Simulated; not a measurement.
# Os5Pd2Al, r2SCAN: a self-consistent calculation at fixed positions

Program: an electronic-structure code (development build), plane waves with its own PAW datasets. The cell is a known structure type with other elements put in, then strained and with its atoms displaced. It was generated, and needn't be a real material.

## Input

Lengths are in Å, energies in eV and positions fractional. Keys for the starting density, mixing and convergence are left out.

```yaml
crystal:
  lattice:
    - [-0.001328, 3.470929, -0.023025]
    - [3.482248, -0.001328, 0.024761]
    - [1.6807, 1.790371, -8.350345]
  atoms:
    - { symbol: Os, position: [0.993248, 0.997857, 0.001949] }
    - { symbol: Pd, position: [0.190859, 0.150616, 0.652319] }
    - { symbol: Pd, position: [0.831472, 0.835275, 0.356019] }
    - { symbol: Os, position: [0.593037, 0.091675, 0.824586] }
    - { symbol: Os, position: [0.082982, 0.602658, 0.82131] }
    - { symbol: Os, position: [0.409728, 0.915207, 0.177093] }
    - { symbol: Os, position: [0.912396, 0.424782, 0.174301] }
    - { symbol: Al, position: [0.514832, 0.498564, 0.002686] }
kpoints:
  mp_grid: { grid: [5, 5, 2], shift: [0.0, 0.5, 0.0] }
magnetization:
  spin_polarized: false
scf:
  occupations: { method: fermi_dirac }
  lower_state_search: "off"
hamiltonian:
  pseudopotentials: { kind: paw }
  xc: r2scan
basis:
  ecutwfc: 500
```

## Result

- Free energy: -71470.7638 eV per cell, -8933.8455 eV per atom (its zero depends on the PAW datasets)
- Energy extrapolated to zero smearing: -71470.6623 eV per cell
- Valence electrons: 119
- k-points at the start of the run: 26
- Spin: not polarised

Electrons near each atom are the smooth valence density's integral over a sphere (radii in Å: Os 1.40, Pd 1.40, Al 1.40). The spheres may overlap, only waves up to 11 Å⁻¹ are summed, and the values aren't ionic charges.

| Atom | Electrons |
|---|---|
| Os 1 | 17.73 |
| Pd 2 | 18.45 |
| Pd 3 | 18.18 |
| Os 4 | 16.85 |
| Os 5 | 16.87 |
| Os 6 | 16.83 |
| Os 7 | 16.85 |
| Al 8 | 5.63 |

Long-wave Fourier components of the smooth valence density, as its integral over the cell times exp(-iG·r), in electrons:

| h k l | d, Å | Re | Im |
|---|---|---|---|
| 0 0 1 | 8.350 | 23.5 | 0.41 |
| 0 0 2 | 4.175 | -23.4 | -0.14 |
| 0 1 0 | 3.418 | 23.4 | 1.89 |
| 1 0 1 | 3.407 | 20.8 | 0.02 |
| 0 1 1 | 3.399 | 18.0 | 0.98 |
| 1 0 0 | 3.389 | 20.5 | 0.21 |
| 0 1 -1 | 2.971 | -14.4 | -1.56 |
| 1 0 2 | 2.963 | -14.9 | 2.93 |
| 0 1 2 | 2.933 | -13.5 | 0.06 |
| 1 0 -1 | 2.928 | -13.3 | 1.52 |
| 0 0 3 | 2.783 | -3.77 | -2.41 |
| 1 -1 0 | 2.459 | -2.38 | -3.69 |
| 1 1 1 | 2.457 | -2.21 | 0.67 |
| 0 1 -2 | 2.428 | 19.0 | 0.06 |

This state isn't known to be the ground state.
